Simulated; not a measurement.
# Sn2PAsLa, a composed functional: a self-consistent calculation at fixed positions

Program: an electronic-structure code (development build), plane waves with its own PAW datasets. The cell is a crystal's, with a point defect. It was generated, and needn't be a real material.

## Input

Lengths are in Å, energies in eV and positions fractional. Keys for the starting density, mixing and convergence are left out.

```yaml
crystal:
  lattice:
    - [2.100542, 3.631537, 0.006022]
    - [-2.085088, 3.622614, 0.002568]
    - [0.002167, -2.40754, 8.851643]
  atoms:
    - { symbol: Sn, position: [0.937895, 0.066986, 0.004278] }
    - { symbol: Sn, position: [0.571259, 0.611983, 0.746962] }
    - { symbol: P, position: [0.338308, 0.375177, 0.180871] }
    - { symbol: As, position: [0.232127, 0.065334, 0.599762] }
    - { symbol: La, position: [0.808694, 0.782427, 0.42791] }
kpoints:
  mp_grid: { grid: [5, 5, 2], shift: [0.0, 0.0, 0.0] }
magnetization:
  spin_polarized: false
scf:
  occupations: { method: fermi_dirac }
  lower_state_search: "off"
hamiltonian:
  pseudopotentials: { kind: paw }
  xc: { exchange: { b88: 0.78, rpbe: 0.22 }, correlation: pbe }
basis:
  ecutwfc: 420
```

## Result

- Free energy: -23980.0175 eV per cell, -4796.0035 eV per atom (its zero depends on the PAW datasets)
- Energy extrapolated to zero smearing: -23979.9820 eV per cell
- Valence electrons: 59
- k-points at the start of the run: 26
- Spin: not polarised

Electrons near each atom are the smooth valence density's integral over a sphere (radii in Å: Sn 1.40, P 1.39, As 1.40, La 1.40). The spheres may overlap, only waves up to 11 Å⁻¹ are summed, and the values aren't ionic charges.

| Atom | Electrons |
|---|---|
| Sn 1 | 12.07 |
| Sn 2 | 12.41 |
| P 3 | 4.32 |
| As 4 | 14.56 |
| La 5 | 8.32 |

Long-wave Fourier components of the smooth valence density, as its integral over the cell times exp(-iG·r), in electrons:

| h k l | d, Å | Re | Im |
|---|---|---|---|
| 0 0 1 | 8.854 | -5.54 | 12.7 |
| 0 0 2 | 4.427 | 5.81 | -9.92 |
| 1 0 0 | 3.600 | 2.00 | -0.85 |
| 1 1 -1 | 3.593 | -2.70 | 2.98 |
| 0 1 0 | 3.586 | 11.0 | 1.18 |
| 1 0 -1 | 3.501 | 2.72 | 14.7 |
| 1 1 0 | 3.501 | 4.88 | -14.1 |
| 0 1 -1 | 3.492 | 1.37 | -5.26 |
| 1 0 1 | 3.190 | 7.87 | 0.31 |
| 1 1 -2 | 3.180 | 12.3 | 4.75 |
| 0 1 1 | 3.177 | -3.93 | -4.84 |
| 1 1 1 | 2.999 | 28.9 | 9.76 |
| 1 0 -2 | 2.995 | 30.0 | -0.96 |
| 0 1 -2 | 2.991 | 25.6 | 0.88 |

This state isn't known to be the ground state.
